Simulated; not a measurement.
# Hf2Ru2Ge2, PBEsol: a self-consistent calculation at fixed positions

Program: an electronic-structure code (development build), plane waves with its own PAW datasets. The cell is a known structure type with other elements put in, at an estimated volume. It was generated, and needn't be a real material.

## Input

Lengths are in Å, energies in eV and positions fractional. Keys for the starting density, mixing and convergence are left out.

```yaml
crystal:
  lattice:
    - [3.50123115, 0.0, 0.0]
    - [0.0, 3.50123115, 0.0]
    - [0.0, 0.0, 7.86177326]
  atoms:
    - { symbol: Hf, position: [0.0, 0.5, 0.244] }
    - { symbol: Hf, position: [0.5, 0.0, 0.756] }
    - { symbol: Ru, position: [0.0, 0.5, 0.623] }
    - { symbol: Ru, position: [0.5, 0.0, 0.377] }
    - { symbol: Ge, position: [0.0, 0.0, 0.0] }
    - { symbol: Ge, position: [0.5, 0.5, 0.0] }
kpoints:
  mp_grid: { grid: [5, 5, 3], shift: [0.0, 0.0, 0.0] }
magnetization:
  spin_polarized: false
scf:
  occupations: { method: gaussian, width: 0.1426 }
  lower_state_search: "off"
hamiltonian:
  pseudopotentials: { kind: paw }
  xc: pbesol
basis:
  ecutwfc: 420
```

## Result

- Free energy: -51333.7643 eV per cell, -8555.6274 eV per atom (its zero depends on the PAW datasets)
- Energy extrapolated to zero smearing: -51333.7352 eV per cell
- Valence electrons: 112
- k-points at the start of the run: 12
- Spin: not polarised

Electrons near each atom are the smooth valence density's integral over a sphere (radii in Å: Hf 1.40, Ru 1.40, Ge 1.40). The spheres may overlap, only waves up to 11 Å⁻¹ are summed, and the values aren't ionic charges.

| Atom | Electrons |
|---|---|
| Hf 1 | 24.51 |
| Hf 2 | 24.51 |
| Ru 3 | 15.10 |
| Ru 4 | 15.10 |
| Ge 5 | 13.71 |
| Ge 6 | 13.71 |

Long-wave Fourier components of the smooth valence density, as the integral over the cell of the density times exp(-iG·r), in electrons:

| h k l | d, Å | Re | Im |
|---|---|---|---|
| 0 0 1 | 7.862 | 6.88 | 0.00 |
| 0 0 2 | 3.931 | -17.7 | 0.00 |
| 0 1 1 | 3.198 | 0.00 | 22.0 |
| 0 1 -1 | 3.198 | 0.00 | -22.0 |
| 1 0 1 | 3.198 | 0.00 | -22.0 |
| 1 0 -1 | 3.198 | 0.00 | 22.0 |
| 0 0 3 | 2.621 | 25.7 | 0.00 |
| 0 1 2 | 2.615 | 0.00 | 19.2 |
| 0 1 -2 | 2.615 | 0.00 | -19.2 |
| 1 0 2 | 2.615 | 0.00 | -19.2 |
| 1 0 -2 | 2.615 | 0.00 | 19.2 |
| 1 1 0 | 2.476 | -28.6 | 0.00 |
| 1 -1 0 | 2.476 | -28.6 | 0.00 |
| 1 1 1 | 2.361 | 26.0 | 0.00 |

This state isn't known to be the ground state.
